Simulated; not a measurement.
# Ba2Ti2O6, r2SCAN: a self-consistent calculation at fixed positions

Program: an electronic-structure code (development build), plane waves with its own PAW datasets. The cell matches entry 9015616 of the Crystallography Open Database, at 1.011 times its volume per atom.

## Input

Lengths are in Å, energies in eV and positions fractional. Keys for the starting density, mixing and convergence are left out.

```yaml
crystal:
  lattice:
    - [4.0177171, 0.0, 0.0]
    - [0.02201791, 8.03539407, 0.0]
    - [0.01100896, 0.01097885, 4.017687]
  atoms:
    - { symbol: Ba, position: [0.0, 0.0, 0.0] }
    - { symbol: Ba, position: [0.0, 0.5, 0.0] }
    - { symbol: Ti, position: [0.4847, 0.24235, 0.4847] }
    - { symbol: Ti, position: [0.4847, 0.74235, 0.4847] }
    - { symbol: O, position: [0.5088, 0.2544, 0.0183] }
    - { symbol: O, position: [0.5088, 0.7544, 0.0183] }
    - { symbol: O, position: [0.0183, 0.2544, 0.5088] }
    - { symbol: O, position: [0.0183, 0.7544, 0.5088] }
    - { symbol: O, position: [0.5088, 0.00915, 0.5088] }
    - { symbol: O, position: [0.5088, 0.50915, 0.5088] }
kpoints:
  mp_grid: { grid: [5, 3, 5], shift: [0.5, 0.0, 0.5] }
magnetization:
  spin_polarized: true
scf:
  occupations: { method: methfessel_paxton, width: 0.0398 }
hamiltonian:
  pseudopotentials: { kind: paw }
  xc: r2scan
basis:
  ecutwfc: 500
```

## Result

- Free energy: -20367.6709 eV per cell, -2036.7671 eV per atom (its zero depends on the PAW datasets)
- Energy extrapolated to zero smearing: -20367.6709 eV per cell
- Valence electrons: 80
- k-points at the start of the run: 24
- Spin: collinear, with every site's spin moment under 0.01 μB

Electrons near each atom are the smooth valence density's integral over a sphere (radii in Å: Ba 1.40, Ti 1.40, O 0.95). The spheres may overlap, only waves up to 11 Å⁻¹ are summed, and the values aren't ionic charges.

| Atom | Electrons |
|---|---|
| Ba 1 | 7.43 |
| Ba 2 | 7.43 |
| Ti 3 | 11.84 |
| Ti 4 | 11.84 |
| O 5 | 5.75 |
| O 6 | 5.75 |
| O 7 | 5.75 |
| O 8 | 5.75 |
| O 9 | 5.75 |
| O 10 | 5.75 |

Long-wave Fourier components of the smooth valence density, as its integral over the cell times exp(-iG·r), in electrons:

| h k l | d, Å | Re | Im |
|---|---|---|---|
| 1 0 0 | 4.018 | -17.0 | -1.75 |
| 0 0 1 | 4.018 | -17.0 | -1.75 |
| 0 2 0 | 4.018 | -17.0 | -1.75 |
| 1 0 1 | 2.845 | 11.0 | 4.73 |
| 0 2 1 | 2.845 | 11.0 | 4.73 |
| 1 2 0 | 2.845 | 11.0 | 4.73 |
| 1 0 -1 | 2.837 | 11.0 | 0.00 |
| 0 2 -1 | 2.837 | 11.0 | 0.00 |
| 1 -2 0 | 2.837 | 11.0 | 0.00 |
| 1 2 1 | 2.326 | 14.3 | -8.32 |
| 1 2 -1 | 2.317 | 14.2 | -2.78 |
| 1 -2 -1 | 2.317 | 14.2 | 2.78 |
| 1 -2 1 | 2.317 | 14.2 | -2.78 |
| 2 0 0 | 2.009 | 29.5 | -0.98 |

This state isn't known to be the ground state.
